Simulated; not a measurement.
# Zr4TlSb7, a composed functional: a self-consistent calculation at fixed positions

Program: an electronic-structure code (development build), plane waves with its own PAW datasets. The cell is a crystal's, with a point defect. It was generated, and needn't be a real material.

## Input

Lengths are in Å, energies in eV and positions fractional. Keys for the starting density, mixing and convergence are left out.

```yaml
crystal:
  lattice:
    - [7.165242, -0.070696, 0.026592]
    - [-0.093835, 9.742868, 0.209151]
    - [0.014424, 0.085472, 3.963507]
  atoms:
    - { symbol: Zr, position: [0.221326, 0.836698, 0.220883] }
    - { symbol: Zr, position: [0.770725, 0.165226, 0.744924] }
    - { symbol: Zr, position: [0.732304, 0.661279, 0.213374] }
    - { symbol: Zr, position: [0.262232, 0.359057, 0.751436] }
    - { symbol: Tl, position: [0.097466, 0.144147, 0.257361] }
    - { symbol: Sb, position: [0.904155, 0.84673, 0.752617] }
    - { symbol: Sb, position: [0.588514, 0.354276, 0.280883] }
    - { symbol: Sb, position: [0.399225, 0.66162, 0.751737] }
    - { symbol: Sb, position: [0.134056, 0.546853, 0.217357] }
    - { symbol: Sb, position: [0.882334, 0.46865, 0.747944] }
    - { symbol: Sb, position: [0.626384, 0.953817, 0.207776] }
    - { symbol: Sb, position: [0.354091, 0.060139, 0.757209] }
kpoints:
  mp_grid: { grid: [3, 2, 5], shift: [0.5, 0.5, 0.5] }
magnetization:
  spin_polarized: false
scf:
  occupations: { method: fermi_dirac, width: 0.0265 }
  lower_state_search: "off"
hamiltonian:
  pseudopotentials: { kind: paw }
  xc: { exchange: { rpbe: 0.8, slater: 0.2 }, correlation: pbe }
basis:
  ecutwfc: 420
```

## Result

- Free energy: -73168.5840 eV per cell, -6097.3820 eV per atom (its zero depends on the PAW datasets)
- Energy extrapolated to zero smearing: -73168.5798 eV per cell
- Valence electrons: 166
- k-points at the start of the run: 15
- Spin: not polarised

Electrons near each atom are the smooth valence density's integral over a sphere (radii in Å: Zr 1.40, Tl 1.40, Sb 1.40). The spheres may overlap, only waves up to 11 Å⁻¹ are summed, and the values aren't ionic charges.

| Atom | Electrons |
|---|---|
| Zr 1 | 10.09 |
| Zr 2 | 9.99 |
| Zr 3 | 10.09 |
| Zr 4 | 10.10 |
| Tl 5 | 11.50 |
| Sb 6 | 13.25 |
| Sb 7 | 13.21 |
| Sb 8 | 13.27 |
| Sb 9 | 13.42 |
| Sb 10 | 13.35 |
| Sb 11 | 13.26 |
| Sb 12 | 13.27 |

Long-wave Fourier components of the smooth valence density, as its integral over the cell times exp(-iG·r), in electrons:

| h k l | d, Å | Re | Im |
|---|---|---|---|
| 0 1 0 | 9.735 | -2.70 | 3.75 |
| 1 0 0 | 7.164 | 0.76 | -1.86 |
| 1 -1 0 | 5.825 | -6.79 | -1.40 |
| 1 1 0 | 5.716 | -7.11 | 3.61 |
| 0 2 0 | 4.867 | 10.5 | -0.48 |
| 1 -2 0 | 4.064 | 14.3 | -1.59 |
| 1 2 0 | 3.990 | -8.29 | -1.15 |
| 0 0 1 | 3.961 | 6.22 | 3.03 |
| 0 1 1 | 3.725 | 5.65 | 6.28 |
| 0 1 -1 | 3.615 | -1.77 | 5.84 |
| 2 0 0 | 3.582 | -16.5 | 0.86 |
| 1 0 1 | 3.478 | 2.22 | 2.53 |
| 1 0 -1 | 3.455 | -1.11 | -4.15 |
| 2 -1 0 | 3.383 | 9.95 | 0.05 |

This state isn't known to be the ground state.
